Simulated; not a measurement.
# Li4O7Ga4, r2SCAN: a self-consistent calculation at fixed positions

Program: an electronic-structure code (development build), plane waves with its own PAW datasets. The cell is a crystal's, with a point defect. It was generated, and needn't be a real material.

## Input

Lengths are in Å, energies in eV and positions fractional. Keys for the starting density, mixing and convergence are left out.

```yaml
crystal:
  lattice:
    - [5.282006, -0.085373, 0.002836]
    - [-0.100754, 6.225827, -0.098222]
    - [0.002631, -0.077211, 4.91204]
  atoms:
    - { symbol: Li, position: [0.416291, 0.125478, 0.507012] }
    - { symbol: Li, position: [0.579441, 0.871963, 0.006993] }
    - { symbol: Li, position: [0.086133, 0.62979, 0.010712] }
    - { symbol: Li, position: [0.917508, 0.375366, 0.506415] }
    - { symbol: O, position: [0.070878, 0.112216, 0.36847] }
    - { symbol: O, position: [0.921858, 0.889953, 0.873604] }
    - { symbol: O, position: [0.432251, 0.608752, 0.871462] }
    - { symbol: O, position: [0.575775, 0.387667, 0.375911] }
    - { symbol: Ga, position: [0.073259, 0.126153, 0.999737] }
    - { symbol: Ga, position: [0.919828, 0.874576, 0.497114] }
    - { symbol: Ga, position: [0.422142, 0.628366, 0.495281] }
    - { symbol: Ga, position: [0.579389, 0.376777, 0.000914] }
    - { symbol: O, position: [0.408529, 0.134442, 0.889616] }
    - { symbol: O, position: [0.596867, 0.866389, 0.385104] }
    - { symbol: O, position: [0.09025, 0.636654, 0.391807] }
kpoints:
  mp_grid: { grid: [4, 3, 4], shift: [0.5, 0.0, 0.5] }
magnetization:
  spin_polarized: false
scf:
  occupations: { method: fermi_dirac }
  lower_state_search: "off"
hamiltonian:
  pseudopotentials: { kind: paw }
  xc: r2scan
basis:
  ecutwfc: 500
```

## Result

- Free energy: -19973.2229 eV per cell, -1331.5482 eV per atom (its zero depends on the PAW datasets)
- Energy extrapolated to zero smearing: -19973.2229 eV per cell
- Valence electrons: 106
- k-points at the start of the run: 24
- Spin: not polarised

Electrons near each atom are the smooth valence density's integral over a sphere (radii in Å: Li 1.40, O 0.95, Ga 1.40). The spheres may overlap, only waves up to 11 Å⁻¹ are summed, and the values aren't ionic charges.

| Atom | Electrons |
|---|---|
| Li 1 | 3.91 |
| Li 2 | 4.04 |
| Li 3 | 3.54 |
| Li 4 | 3.54 |
| O 5 | 5.86 |
| O 6 | 5.86 |
| O 7 | 5.83 |
| O 8 | 5.83 |
| Ga 9 | 13.33 |
| Ga 10 | 13.73 |
| Ga 11 | 13.58 |
| Ga 12 | 13.23 |
| O 13 | 5.82 |
| O 14 | 5.85 |
| O 15 | 5.84 |

Long-wave Fourier components of the smooth valence density, as its integral over the cell times exp(-iG·r), in electrons:

| h k l | d, Å | Re | Im |
|---|---|---|---|
| 0 1 0 | 6.221 | 3.86 | 4.28 |
| 1 0 0 | 5.280 | -4.50 | -1.81 |
| 0 0 1 | 4.910 | -3.96 | -4.18 |
| 1 -1 0 | 4.091 | 28.0 | -0.78 |
| 1 1 0 | 3.963 | 23.6 | 4.72 |
| 0 1 -1 | 3.915 | 3.91 | -24.4 |
| 0 1 1 | 3.797 | 1.13 | -20.1 |
| 1 0 1 | 3.596 | -1.37 | -4.63 |
| 1 0 -1 | 3.595 | -4.81 | 1.05 |
| 1 -1 1 | 3.176 | 4.53 | -8.00 |
| 1 1 -1 | 3.114 | 3.91 | -7.33 |
| 1 -1 -1 | 3.111 | 2.71 | -13.4 |
| 0 2 0 | 3.111 | 0.85 | -4.48 |
| 1 1 1 | 3.054 | -1.98 | -6.92 |

This state isn't known to be the ground state.
